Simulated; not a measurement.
# K2Cr2Cl6, r2SCAN: a self-consistent calculation at fixed positions

Program: an electronic-structure code (development build), plane waves with its own PAW datasets. The cell is a known structure type with other elements put in, at an estimated volume. It was generated, and needn't be a real material.

## Input

Lengths are in Å, energies in eV and positions fractional. Keys for the starting density, mixing and convergence are left out.

```yaml
crystal:
  lattice:
    - [3.551619, 6.151584, 0.0]
    - [-3.551619, 6.151584, 0.0]
    - [0.0, 0.0, 6.092965]
  atoms:
    - { symbol: K, position: [0.3333, 0.3334, 0.75] }
    - { symbol: K, position: [0.6666, 0.6667, 0.25] }
    - { symbol: Cr, position: [0.0, 0.0, 0.0014] }
    - { symbol: Cr, position: [0.0, 0.0, 0.5014] }
    - { symbol: Cl, position: [0.1572, 0.6856, 0.2772] }
    - { symbol: Cl, position: [0.3144, 0.8428, 0.7772] }
    - { symbol: Cl, position: [0.1572, 0.1572, 0.2772] }
    - { symbol: Cl, position: [0.8428, 0.3144, 0.7772] }
    - { symbol: Cl, position: [0.6856, 0.1572, 0.2772] }
    - { symbol: Cl, position: [0.8428, 0.8428, 0.7772] }
kpoints:
  mp_grid: { grid: [3, 3, 3], shift: [0.0, 0.0, 0.5] }
magnetization:
  spin_polarized: false
scf:
  occupations: { method: fermi_dirac, width: 0.0338 }
  lower_state_search: "off"
hamiltonian:
  pseudopotentials: { kind: paw }
  xc: r2scan
basis:
  ecutwfc: 500
```

## Result

- Free energy: -16363.7508 eV per cell, -1636.3751 eV per atom (its zero depends on the PAW datasets)
- Energy extrapolated to zero smearing: -16363.6949 eV per cell
- Valence electrons: 88
- k-points at the start of the run: 10
- Spin: not polarised

Electrons near each atom are the smooth valence density's integral over a sphere (radii in Å: K 1.40, Cr 1.40, Cl 1.28). The spheres may overlap, only waves up to 11 Å⁻¹ are summed, and the values aren't ionic charges.

| Atom | Electrons |
|---|---|
| K 1 | 7.77 |
| K 2 | 7.77 |
| Cr 3 | 13.21 |
| Cr 4 | 13.21 |
| Cl 5 | 6.26 |
| Cl 6 | 6.26 |
| Cl 7 | 6.26 |
| Cl 8 | 6.26 |
| Cl 9 | 6.26 |
| Cl 10 | 6.26 |

Long-wave Fourier components of the smooth valence density, as the integral over the cell of the density times exp(-iG·r), in electrons:

| h k l | d, Å | Re | Im |
|---|---|---|---|
| 0 1 0 | 6.152 | 25.9 | 0.00 |
| 1 0 0 | 6.152 | 25.9 | 0.00 |
| 1 1 0 | 6.152 | 25.9 | 0.00 |
| 0 1 1 | 4.329 | 3.64 | 1.32 |
| 0 1 -1 | 4.329 | -3.64 | 1.33 |
| 1 0 1 | 4.329 | 3.64 | 1.33 |
| 1 0 -1 | 4.329 | -3.64 | 1.32 |
| 1 1 1 | 4.329 | -3.64 | -1.32 |
| 1 1 -1 | 4.329 | 3.64 | -1.32 |
| 1 -1 0 | 3.552 | 23.5 | 0.01 |
| 1 2 0 | 3.552 | 23.5 | 0.00 |
| 2 1 0 | 3.552 | 23.5 | 0.00 |
| 0 2 0 | 3.076 | 3.11 | 0.00 |
| 2 0 0 | 3.076 | 3.11 | 0.00 |

This state isn't known to be the ground state. Spin polarisation was switched off, and a magnetic state may lie much lower.
